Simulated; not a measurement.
# As2Cs2Ag2, a composed functional: a self-consistent calculation at fixed positions

Program: an electronic-structure code (development build), plane waves with its own PAW datasets. The cell is a known structure type with other elements put in, then strained and with its atoms displaced. It was generated, and needn't be a real material.

## Input

Lengths are in Å, energies in eV and positions fractional. Keys for the starting density, mixing and convergence are left out.

```yaml
crystal:
  lattice:
    - [4.550611, -0.013663, -0.066417]
    - [-2.287138, 4.073231, -0.011424]
    - [-0.123977, -0.096201, 8.795262]
  atoms:
    - { symbol: As, position: [0.307677, 0.671016, 0.253562] }
    - { symbol: As, position: [0.655624, 0.325127, 0.746099] }
    - { symbol: Cs, position: [0.977942, 0.959171, 0.99055] }
    - { symbol: Cs, position: [0.012564, 0.010949, 0.503252] }
    - { symbol: Ag, position: [0.275635, 0.594563, 0.753133] }
    - { symbol: Ag, position: [0.723968, 0.309436, 0.2545] }
kpoints:
  mp_grid: { grid: [3, 3, 1], shift: [0, 0, 0] }
magnetization:
  spin_polarized: false
scf:
  occupations: { method: fermi_dirac }
hamiltonian:
  pseudopotentials: { kind: paw }
  xc:
    exchange: pbe
    correlation: pbe
    exx: { coeff: 0.238, omega: 0.213 }
basis:
  ecutwfc: 420
```

## Result

The hybrid ran on the mesh above. Its free energy and density were then corrected to a 5×5×2 mesh, by adding the change that a PBE run showed between the two meshes.

- Free energy: -36251.3689 eV per cell, -6041.8948 eV per atom (its zero depends on the PAW datasets)
- Valence electrons: 86
- k-points at the start of the run: 5
- Spin: not polarised

Electrons near each atom are the smooth valence density's integral over a sphere (radii in Å: As 1.40, Cs 1.40, Ag 1.40). The spheres may overlap, only waves up to 11 Å⁻¹ are summed, and the values aren't ionic charges.

| Atom | Electrons |
|---|---|
| As 1 | 14.06 |
| As 2 | 14.05 |
| Cs 3 | 6.74 |
| Cs 4 | 6.75 |
| Ag 5 | 18.15 |
| Ag 6 | 18.18 |

Long-wave Fourier components of the smooth valence density, as its integral over the cell times exp(-iG·r), in electrons:

| h k l | d, Å | Re | Im |
|---|---|---|---|
| 0 0 1 | 8.791 | -0.84 | 0.63 |
| 0 0 2 | 4.396 | -45.1 | 1.83 |
| 0 1 0 | 4.066 | -19.6 | -4.85 |
| 1 -1 0 | 3.981 | -23.2 | 3.91 |
| 1 0 0 | 3.959 | -6.29 | -0.96 |
| 0 1 -1 | 3.721 | 1.34 | 8.03 |
| 0 1 1 | 3.659 | -1.28 | -4.16 |
| 1 0 -1 | 3.659 | -7.97 | 2.19 |
| 1 -1 -1 | 3.646 | 2.24 | -8.43 |
| 1 -1 1 | 3.607 | -1.23 | 8.52 |
| 1 0 1 | 3.563 | 8.31 | -1.74 |
| 0 1 -2 | 3.018 | 31.0 | 5.83 |
| 1 0 -2 | 2.996 | 18.6 | 1.09 |
| 1 -1 -2 | 2.972 | 34.0 | -3.53 |

This state isn't known to be the ground state.
